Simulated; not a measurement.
# Pb2P6, PBE: a self-consistent calculation at fixed positions

Program: an electronic-structure code (development build), plane waves with its own PAW datasets. The cell is a known structure type with other elements put in, then strained and with its atoms displaced. It was generated, and needn't be a real material.

## Input

Lengths are in Å, energies in eV and positions fractional. Keys for the starting density, mixing and convergence are left out.

```yaml
crystal:
  lattice:
    - [4.067802, 2.266995, 3.372315]
    - [-3.854416, 2.305712, 3.105847]
    - [0.140224, -4.585279, 3.247285]
  atoms:
    - { symbol: Pb, position: [0.276441, 0.278029, 0.273547] }
    - { symbol: Pb, position: [0.720343, 0.72453, 0.723626] }
    - { symbol: P, position: [0.783307, 0.238728, 0.789945] }
    - { symbol: P, position: [0.795789, 0.802766, 0.235337] }
    - { symbol: P, position: [0.252882, 0.798252, 0.797737] }
    - { symbol: P, position: [0.209103, 0.757699, 0.205019] }
    - { symbol: P, position: [0.75044, 0.204138, 0.206214] }
    - { symbol: P, position: [0.213066, 0.195757, 0.757132] }
kpoints:
  mp_grid: { grid: [3, 4, 3], shift: [0.0, 0.0, 0.0] }
magnetization:
  spin_polarized: false
scf:
  occupations: { method: fermi_dirac, width: 0.0716 }
  lower_state_search: "off"
hamiltonian:
  pseudopotentials: { kind: paw }
  xc: pbe
basis:
  ecutwfc: 420
```

## Result

- Free energy: -28345.7473 eV per cell, -3543.2184 eV per atom (its zero depends on the PAW datasets)
- Energy extrapolated to zero smearing: -28345.7232 eV per cell
- Valence electrons: 58
- k-points at the start of the run: 19
- Spin: not polarised

Electrons near each atom are the smooth valence density's integral over a sphere (radii in Å: Pb 1.40, P 1.39). The spheres may overlap, only waves up to 11 Å⁻¹ are summed, and the values aren't ionic charges.

| Atom | Electrons |
|---|---|
| Pb 1 | 12.03 |
| Pb 2 | 12.03 |
| P 3 | 4.36 |
| P 4 | 4.49 |
| P 5 | 4.56 |
| P 6 | 4.45 |
| P 7 | 4.51 |
| P 8 | 4.47 |

Long-wave Fourier components of the smooth valence density, as its integral over the cell times exp(-iG·r), in electrons:

| h k l | d, Å | Re | Im |
|---|---|---|---|
| 1 0 0 | 5.746 | -0.37 | -0.06 |
| 0 0 1 | 5.614 | 1.04 | -0.02 |
| 0 1 0 | 5.458 | 1.23 | 0.03 |
| 1 0 1 | 4.088 | -12.2 | -0.69 |
| 0 1 -1 | 3.980 | 14.2 | -0.17 |
| 1 1 0 | 3.961 | -11.8 | 0.16 |
| 1 -1 0 | 3.954 | 13.8 | 0.10 |
| 1 0 -1 | 3.947 | 13.8 | 0.32 |
| 0 1 1 | 3.849 | -11.8 | 0.34 |
| 1 -1 1 | 3.308 | -4.31 | -0.14 |
| 1 1 -1 | 3.237 | -5.16 | 0.15 |
| 1 1 1 | 3.236 | 13.6 | 0.11 |
| 1 -1 -1 | 3.161 | -4.37 | -0.03 |
| 2 0 0 | 2.873 | -22.2 | -0.19 |

This state isn't known to be the ground state.
